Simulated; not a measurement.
# Sc2Ce2Si2, r2SCAN: a self-consistent calculation at fixed positions

Program: an electronic-structure code (development build), plane waves with its own PAW datasets. The cell is strained, with displaced atoms. It was generated, and needn't be a real material.

## Input

Lengths are in Å, energies in eV and positions fractional. Keys for the starting density, mixing and convergence are left out.

```yaml
crystal:
  lattice:
    - [0.096333, 4.211627, 0.019657]
    - [4.120145, 0.096333, 0.009693]
    - [2.090432, 2.11787, -7.98434]
  atoms:
    - { symbol: Sc, position: [0.475091, 0.996396, 0.005476] }
    - { symbol: Sc, position: [0.99728, 0.479942, 0.011573] }
    - { symbol: Ce, position: [0.326585, 0.328616, 0.345685] }
    - { symbol: Ce, position: [0.656465, 0.70783, 0.661248] }
    - { symbol: Si, position: [0.111857, 0.115661, 0.763824] }
    - { symbol: Si, position: [0.892228, 0.873792, 0.252614] }
kpoints:
  mp_grid: { grid: [5, 5, 3], shift: [0.5, 0.0, 0.0] }
magnetization:
  spin_polarized: false
scf:
  occupations: { method: fermi_dirac }
  lower_state_search: standard
hamiltonian:
  pseudopotentials: { kind: paw }
  xc: r2scan
basis:
  ecutwfc: 500
```

## Result

- Free energy: -18741.8799 eV per cell, -3123.6467 eV per atom (its zero depends on the PAW datasets)
- Energy extrapolated to zero smearing: -18741.6411 eV per cell
- Valence electrons: 54
- k-points at the start of the run: 38
- Spin: not polarised

Electrons near each atom are the smooth valence density's integral over a sphere (radii in Å: Sc 1.40, Ce 1.40, Si 1.40). The spheres may overlap, only waves up to 11 Å⁻¹ are summed, and the values aren't ionic charges.

| Atom | Electrons |
|---|---|
| Sc 1 | 9.65 |
| Sc 2 | 9.66 |
| Ce 3 | 9.33 |
| Ce 4 | 9.31 |
| Si 5 | 3.42 |
| Si 6 | 3.44 |

Long-wave Fourier components of the smooth valence density, as its integral over the cell times exp(-iG·r), in electrons:

| h k l | d, Å | Re | Im |
|---|---|---|---|
| 0 0 1 | 7.999 | 8.95 | -0.84 |
| 1 0 0 | 4.079 | -3.64 | -1.55 |
| 1 0 1 | 4.061 | -3.25 | -1.80 |
| 0 0 2 | 3.999 | 5.86 | -0.99 |
| 0 1 0 | 3.991 | -1.94 | -0.13 |
| 0 1 1 | 3.983 | -4.76 | 0.50 |
| 1 0 -1 | 3.318 | 8.81 | 0.04 |
| 1 0 2 | 3.289 | 8.20 | -1.10 |
| 0 1 -1 | 3.265 | 8.30 | -2.09 |
| 0 1 2 | 3.252 | 8.17 | -1.68 |
| 1 1 1 | 3.013 | -1.25 | -2.18 |
| 1 -1 0 | 2.877 | -1.97 | 1.09 |
| 1 1 0 | 2.829 | -16.4 | -1.64 |
| 1 1 2 | 2.811 | -15.7 | -0.26 |

This state isn't known to be the ground state.
